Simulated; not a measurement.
# SbMn2Na3O6, PBE: a self-consistent calculation at fixed positions

Program: an electronic-structure code (development build), plane waves with its own PAW datasets. The cell is disordered. It was generated, and needn't be a real material.

## Input

Lengths are in Å, energies in eV and positions fractional. Keys for the starting density, mixing and convergence are left out.

```yaml
crystal:
  lattice:
    - [6.314471, 0.931268, 0.01779]
    - [0.396312, 4.502055, -0.141652]
    - [-0.550515, 0.567278, 5.125943]
  atoms:
    - { symbol: Sb, position: [0.523085, 0.976351, 0.150713] }
    - { symbol: Mn, position: [0.492762, 0.510175, 0.433161] }
    - { symbol: Mn, position: [0.812466, 0.740777, 0.543461] }
    - { symbol: Na, position: [0.131278, 0.999209, 0.730463] }
    - { symbol: Na, position: [0.171305, 0.460585, 0.074244] }
    - { symbol: Na, position: [0.746531, 0.347522, 0.929471] }
    - { symbol: O, position: [0.331485, 0.156575, 0.438434] }
    - { symbol: O, position: [0.833941, 0.784005, 0.043934] }
    - { symbol: O, position: [0.918225, 0.375536, 0.323545] }
    - { symbol: O, position: [0.794441, 0.205597, 0.525639] }
    - { symbol: O, position: [0.2413, 0.459919, 0.653391] }
    - { symbol: O, position: [0.02467, 0.950691, 0.156026] }
kpoints:
  mp_grid: { grid: [3, 4, 4], shift: [0.5, 0.0, 0.0] }
magnetization:
  spin_polarized: false
scf:
  occupations: { method: fermi_dirac }
  lower_state_search: "off"
hamiltonian:
  pseudopotentials: { kind: paw }
  xc: pbe
basis:
  ecutwfc: 420
```

## Result

- Free energy: -22130.9348 eV per cell, -1844.2446 eV per atom (its zero depends on the PAW datasets)
- Energy extrapolated to zero smearing: -22130.7451 eV per cell
- Valence electrons: 108
- k-points at the start of the run: 26
- Spin: not polarised

Electrons near each atom are the smooth valence density's integral over a sphere (radii in Å: Sb 1.40, Mn 1.40, Na 1.40, O 0.95). The spheres may overlap, only waves up to 11 Å⁻¹ are summed, and the values aren't ionic charges.

| Atom | Electrons |
|---|---|
| Sb 1 | 13.39 |
| Mn 2 | 14.57 |
| Mn 3 | 14.38 |
| Na 4 | 8.54 |
| Na 5 | 8.69 |
| Na 6 | 8.67 |
| O 7 | 5.56 |
| O 8 | 5.56 |
| O 9 | 5.50 |
| O 10 | 5.58 |
| O 11 | 5.48 |
| O 12 | 5.46 |

Long-wave Fourier components of the smooth valence density, as its integral over the cell times exp(-iG·r), in electrons:

| h k l | d, Å | Re | Im |
|---|---|---|---|
| 1 0 0 | 6.174 | 0.39 | 10.2 |
| 0 0 1 | 5.146 | -11.7 | -11.6 |
| 0 1 0 | 4.380 | -4.39 | -0.77 |
| 1 0 -1 | 4.175 | 4.81 | -13.8 |
| 1 1 0 | 4.060 | -5.69 | 3.29 |
| 1 0 1 | 3.763 | 8.44 | 7.56 |
| 0 1 1 | 3.497 | 9.66 | -2.72 |
| 1 -1 0 | 3.227 | 12.2 | -2.69 |
| 1 1 1 | 3.212 | -2.98 | 10.8 |
| 0 1 -1 | 3.194 | 9.25 | -1.42 |
| 1 1 -1 | 3.164 | -5.96 | -7.46 |
| 2 0 0 | 3.087 | -5.39 | 4.91 |
| 1 -1 -1 | 2.898 | -27.3 | -3.16 |
| 2 1 0 | 2.867 | 5.23 | 0.20 |

This state isn't known to be the ground state.
